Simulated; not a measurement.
# Ag3Mo3Se6, r2SCAN: a self-consistent calculation at fixed positions

Program: an electronic-structure code (development build), plane waves with its own PAW datasets. The cell is a known structure type with other elements put in, at an estimated volume. It was generated, and needn't be a real material.

## Input

Lengths are in Å, energies in eV and positions fractional. Keys for the starting density, mixing and convergence are left out.

```yaml
crystal:
  lattice:
    - [2.001248, 3.46626, 0.0]
    - [-2.001248, 3.46626, 0.0]
    - [0.0, 0.0, 18.743876]
  atoms:
    - { symbol: Ag, position: [0.0, 0.0, 0.0] }
    - { symbol: Ag, position: [0.33333, 0.33334, 0.672] }
    - { symbol: Ag, position: [0.66667, 0.66666, 0.328] }
    - { symbol: Mo, position: [0.0, 0.0, 0.5] }
    - { symbol: Mo, position: [0.33333, 0.33334, 0.163] }
    - { symbol: Mo, position: [0.66667, 0.66666, 0.837] }
    - { symbol: Se, position: [0.0, 0.0, 0.253] }
    - { symbol: Se, position: [0.0, 0.0, 0.747] }
    - { symbol: Se, position: [0.33333, 0.33334, 0.926] }
    - { symbol: Se, position: [0.66667, 0.66666, 0.074] }
    - { symbol: Se, position: [0.33333, 0.33334, 0.406] }
    - { symbol: Se, position: [0.66667, 0.66666, 0.594] }
kpoints:
  mp_grid: { grid: [5, 5, 1], shift: [0.0, 0.0, 0.0] }
magnetization:
  spin_polarized: false
scf:
  occupations: { method: fermi_dirac }
  lower_state_search: "off"
hamiltonian:
  pseudopotentials: { kind: paw }
  xc: r2scan
basis:
  ecutwfc: 500
```

## Result

- Free energy: -70579.4289 eV per cell, -5881.6191 eV per atom (its zero depends on the PAW datasets)
- Energy extrapolated to zero smearing: -70579.1896 eV per cell
- Valence electrons: 195
- k-points at the start of the run: 5
- Spin: not polarised

Electrons near each atom are the smooth valence density's integral over a sphere (radii in Å: Ag 1.40, Mo 1.40, Se 1.40). The spheres may overlap, only waves up to 11 Å⁻¹ are summed, and the values aren't ionic charges.

| Atom | Electrons |
|---|---|
| Ag 1 | 18.09 |
| Ag 2 | 18.05 |
| Ag 3 | 18.05 |
| Mo 4 | 12.06 |
| Mo 5 | 12.12 |
| Mo 6 | 12.12 |
| Se 7 | 15.04 |
| Se 8 | 15.04 |
| Se 9 | 15.05 |
| Se 10 | 15.05 |
| Se 11 | 15.00 |
| Se 12 | 15.00 |

Long-wave Fourier components of the smooth valence density, as its integral over the cell times exp(-iG·r), in electrons:

| h k l | d, Å | Re | Im |
|---|---|---|---|
| 0 0 1 | 18.744 | 3.04 | 0.00 |
| 0 0 2 | 9.372 | -1.67 | 0.00 |
| 0 0 3 | 6.248 | 27.9 | 0.00 |
| 0 0 4 | 4.686 | 2.15 | 0.00 |
| 0 0 5 | 3.749 | -0.83 | 0.00 |
| 1 1 1 | 3.409 | -0.11 | 0.00 |
| 1 1 -1 | 3.409 | 12.0 | 0.00 |
| 0 1 1 | 3.409 | 12.0 | 0.00 |
| 0 1 -1 | 3.409 | -0.11 | 0.00 |
| 1 0 1 | 3.409 | 12.0 | 0.00 |
| 1 0 -1 | 3.409 | -0.11 | 0.00 |
| 1 1 2 | 3.251 | -3.53 | 0.00 |
| 1 1 -2 | 3.251 | 1.07 | 0.00 |
| 0 1 2 | 3.251 | 1.07 | 0.00 |

This state isn't known to be the ground state.
